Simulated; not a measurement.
# Si4Ta4Rh4, r2SCAN: a self-consistent calculation at fixed positions

Program: an electronic-structure code (development build), plane waves with its own PAW datasets. The cell is a slab in vacuum. It was generated, and needn't be a real material.

## Input

Lengths are in Å, energies in eV and positions fractional. Keys for the starting density, mixing and convergence are left out.

```yaml
crystal:
  lattice:
    - [3.733461, 0.0, 0.0]
    - [0.076744, -6.472333, 0.0]
    - [0.0, 0.0, 23.41005008]
  atoms:
    - { symbol: Si, position: [0.24084, 0.799427, 0.6251982] }
    - { symbol: Si, position: [0.787379, 0.715758, 0.45864014] }
    - { symbol: Si, position: [0.263437, 0.282496, 0.36951831] }
    - { symbol: Si, position: [0.763261, 0.216276, 0.53607182] }
    - { symbol: Ta, position: [0.254212, 0.027316, 0.47870251] }
    - { symbol: Ta, position: [0.757277, 0.48564, 0.63690808] }
    - { symbol: Ta, position: [0.271496, 0.533142, 0.52719417] }
    - { symbol: Ta, position: [0.749548, 0.990963, 0.36309192] }
    - { symbol: Rh, position: [0.273009, 0.166319, 0.60113565] }
    - { symbol: Rh, position: [0.739803, 0.351736, 0.44018892] }
    - { symbol: Rh, position: [0.271543, 0.637606, 0.39996552] }
    - { symbol: Rh, position: [0.770896, 0.874, 0.5610868] }
kpoints:
  mp_grid: { grid: [5, 3, 1], shift: [0.5, 0.0, 0.0] }
magnetization:
  spin_polarized: false
scf:
  occupations: { method: cold, width: 0.042 }
  lower_state_search: "off"
hamiltonian:
  pseudopotentials: { kind: paw }
  xc: r2scan
efield:
  axis: 3
  dipole_correction: true
  amplitude: -0.254
basis:
  ecutwfc: 500
```

## Result

- Free energy: -67994.2686 eV per cell, -5666.1890 eV per atom (its zero depends on the PAW datasets)
- Energy extrapolated to zero smearing: -67994.2681 eV per cell
- Valence electrons: 136
- k-points at the start of the run: 8
- Spin: not polarised

Electrons near each atom are the smooth valence density's integral over a sphere (radii in Å: Si 1.40, Ta 1.40, Rh 1.40). The spheres may overlap, only waves up to 11 Å⁻¹ are summed, and the values aren't ionic charges.

| Atom | Electrons |
|---|---|
| Si 1 | 3.51 |
| Si 2 | 3.95 |
| Si 3 | 3.49 |
| Si 4 | 4.14 |
| Ta 5 | 11.06 |
| Ta 6 | 10.81 |
| Ta 7 | 11.00 |
| Ta 8 | 10.83 |
| Rh 9 | 16.41 |
| Rh 10 | 16.55 |
| Rh 11 | 16.42 |
| Rh 12 | 16.62 |

Long-wave Fourier components of the smooth valence density, as its integral over the cell times exp(-iG·r), in electrons:

| h k l | d, Å | Re | Im |
|---|---|---|---|
| 0 0 1 | 23.410 | -114 | 0.54 |
| 0 0 2 | 11.705 | 59.9 | -0.95 |
| 0 0 3 | 7.803 | -4.34 | 1.16 |
| 0 1 0 | 6.472 | -0.23 | -3.04 |
| 0 1 1 | 6.238 | 3.80 | 2.06 |
| 0 1 -1 | 6.238 | -3.81 | 2.77 |
| 0 0 4 | 5.853 | -28.4 | -1.10 |
| 0 1 2 | 5.664 | -4.31 | -5.76 |
| 0 1 -2 | 5.664 | 5.54 | 3.86 |
| 0 1 3 | 4.982 | 0.20 | 14.2 |
| 0 1 -3 | 4.982 | -2.88 | -15.1 |
| 0 0 5 | 4.682 | 32.4 | 0.75 |
| 0 1 4 | 4.341 | 8.15 | -20.7 |
| 0 1 -4 | 4.341 | -4.36 | 23.0 |

This state isn't known to be the ground state.
